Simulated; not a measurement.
# S2, r2SCAN: a self-consistent calculation at fixed positions

Program: an electronic-structure code (development build), plane waves with its own PAW datasets. The system is an isolated atom, molecule or cluster in a periodic box.

## Input

Lengths are in Å, energies in eV and positions fractional. Keys for the starting density, mixing and convergence are left out.

```yaml
crystal:
  lattice:
    - [8.641657, 0.0, 0.0]
    - [0.0, 11.797136, 0.0]
    - [0.0, 0.0, 12.723873]
  atoms:
    - { symbol: S, position: [0.002882, 0.476062, 0.03344] }
    - { symbol: S, position: [0.030144, 0.643386, 0.10161] }
kpoints:
  mp_grid: { grid: [1, 1, 1], shift: [0.0, 0.0, 0.0] }
magnetization:
  spin_polarized: false
scf:
  occupations: { method: fermi_dirac }
  lower_state_search: "off"
hamiltonian:
  pseudopotentials: { kind: paw }
  xc: r2scan
basis:
  ecutwfc: 500
```

## Result

- Free energy: -1809.1488 eV per cell, -904.5744 eV per atom (its zero depends on the PAW datasets)
- Energy extrapolated to zero smearing: -1809.0101 eV per cell
- Valence electrons: 12
- k-points at the start of the run: 1
- Spin: not polarised

Electrons near each atom are the smooth valence density's integral over a sphere (radii in Å: S 1.32). The spheres may overlap, only waves up to 11 Å⁻¹ are summed, and the values aren't ionic charges.

| Atom | Electrons |
|---|---|
| S 1 | 4.97 |
| S 2 | 4.97 |

Long-wave Fourier components of the smooth valence density, as its integral over the cell times exp(-iG·r), in electrons:

| h k l | d, Å | Re | Im |
|---|---|---|---|
| 0 0 1 | 12.724 | 10.2 | -4.59 |
| 0 1 0 | 11.797 | -9.15 | 3.61 |
| 0 1 1 | 8.651 | -5.60 | 5.76 |
| 0 1 -1 | 8.651 | -10.2 | -0.50 |
| 1 0 0 | 8.642 | 10.6 | -1.11 |
| 1 0 1 | 7.149 | 8.44 | -4.92 |
| 1 0 -1 | 7.149 | 9.60 | 3.19 |
| 1 1 0 | 6.971 | -7.42 | 3.85 |
| 1 -1 0 | 6.971 | -8.85 | -2.47 |
| 0 0 2 | 6.362 | 5.90 | -6.70 |
| 1 1 1 | 6.114 | -4.10 | 5.21 |
| 1 1 -1 | 6.114 | -8.89 | 0.49 |
| 1 -1 1 | 6.114 | -9.27 | 1.43 |
| 1 -1 -1 | 6.114 | -5.92 | -4.94 |

This state isn't known to be the ground state.
